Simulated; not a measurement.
# Se2Ho4O4Si, a composed functional: a self-consistent calculation at fixed positions

Program: an electronic-structure code (development build), plane waves with its own PAW datasets. The cell is a crystal's, with a point defect. It was generated, and needn't be a real material.

## Input

Lengths are in Å, energies in eV and positions fractional. Keys for the starting density, mixing and convergence are left out.

```yaml
crystal:
  lattice:
    - [5.972377, 3.446329, 0.002457]
    - [-1.990935, 3.446576, 0.000869]
    - [0.001396, 0.002571, 6.994277]
  atoms:
    - { symbol: Se, position: [0.986725, 0.015117, 0.992853] }
    - { symbol: Se, position: [0.490704, 0.535666, 0.99597] }
    - { symbol: Ho, position: [0.143358, 0.480593, 0.292039] }
    - { symbol: Ho, position: [0.675165, 0.010998, 0.274752] }
    - { symbol: Ho, position: [0.352805, 0.970745, 0.704546] }
    - { symbol: Ho, position: [0.850032, 0.52371, 0.719789] }
    - { symbol: O, position: [0.153297, 0.502312, 0.634015] }
    - { symbol: O, position: [0.641547, 0.996484, 0.609167] }
    - { symbol: O, position: [0.325435, 0.003905, 0.365684] }
    - { symbol: O, position: [0.853664, 0.48258, 0.384388] }
    - { symbol: Si, position: [0.360726, 0.061716, 0.058532] }
kpoints:
  mp_grid: { grid: [3, 5, 3], shift: [0.5, 0.0, 0.0] }
magnetization:
  spin_polarized: false
scf:
  occupations: { method: fermi_dirac }
  lower_state_search: "off"
hamiltonian:
  pseudopotentials: { kind: paw }
  xc: { exchange: b88, correlation: lyp }
basis:
  ecutwfc: 420
```

## Result

- Free energy: -59247.3992 eV per cell, -5386.1272 eV per atom (its zero depends on the PAW datasets)
- Energy extrapolated to zero smearing: -59246.1519 eV per cell
- Valence electrons: 144
- k-points at the start of the run: 23
- Spin: not polarised

Electrons near each atom are the smooth valence density's integral over a sphere (radii in Å: Se 1.40, Ho 1.40, O 0.95, Si 1.40). The spheres may overlap, only waves up to 11 Å⁻¹ are summed, and the values aren't ionic charges.

| Atom | Electrons |
|---|---|
| Se 1 | 15.16 |
| Se 2 | 15.47 |
| Ho 3 | 19.16 |
| Ho 4 | 19.02 |
| Ho 5 | 19.20 |
| Ho 6 | 18.96 |
| O 7 | 5.66 |
| O 8 | 5.67 |
| O 9 | 5.63 |
| O 10 | 5.69 |
| Si 11 | 4.02 |

Long-wave Fourier components of the smooth valence density, as its integral over the cell times exp(-iG·r), in electrons:

| h k l | d, Å | Re | Im |
|---|---|---|---|
| 0 0 1 | 6.994 | -0.84 | -0.42 |
| 1 0 0 | 6.895 | 1.50 | -0.57 |
| 1 0 1 | 4.912 | -1.29 | -1.41 |
| 1 0 -1 | 4.909 | -3.23 | 2.65 |
| 0 1 0 | 3.980 | 2.11 | 2.58 |
| 0 0 2 | 3.497 | -28.1 | -0.84 |
| 0 1 1 | 3.460 | -6.58 | -1.20 |
| 0 1 -1 | 3.459 | 10.1 | 2.71 |
| 1 -1 0 | 3.448 | -22.1 | 6.18 |
| 2 0 0 | 3.448 | -4.45 | 6.01 |
| 1 1 0 | 3.446 | -22.1 | -3.18 |
| 1 0 2 | 3.120 | -3.46 | 4.02 |
| 1 0 -2 | 3.118 | -2.45 | -7.66 |
| 2 0 1 | 3.093 | -7.15 | 9.02 |

This state isn't known to be the ground state.
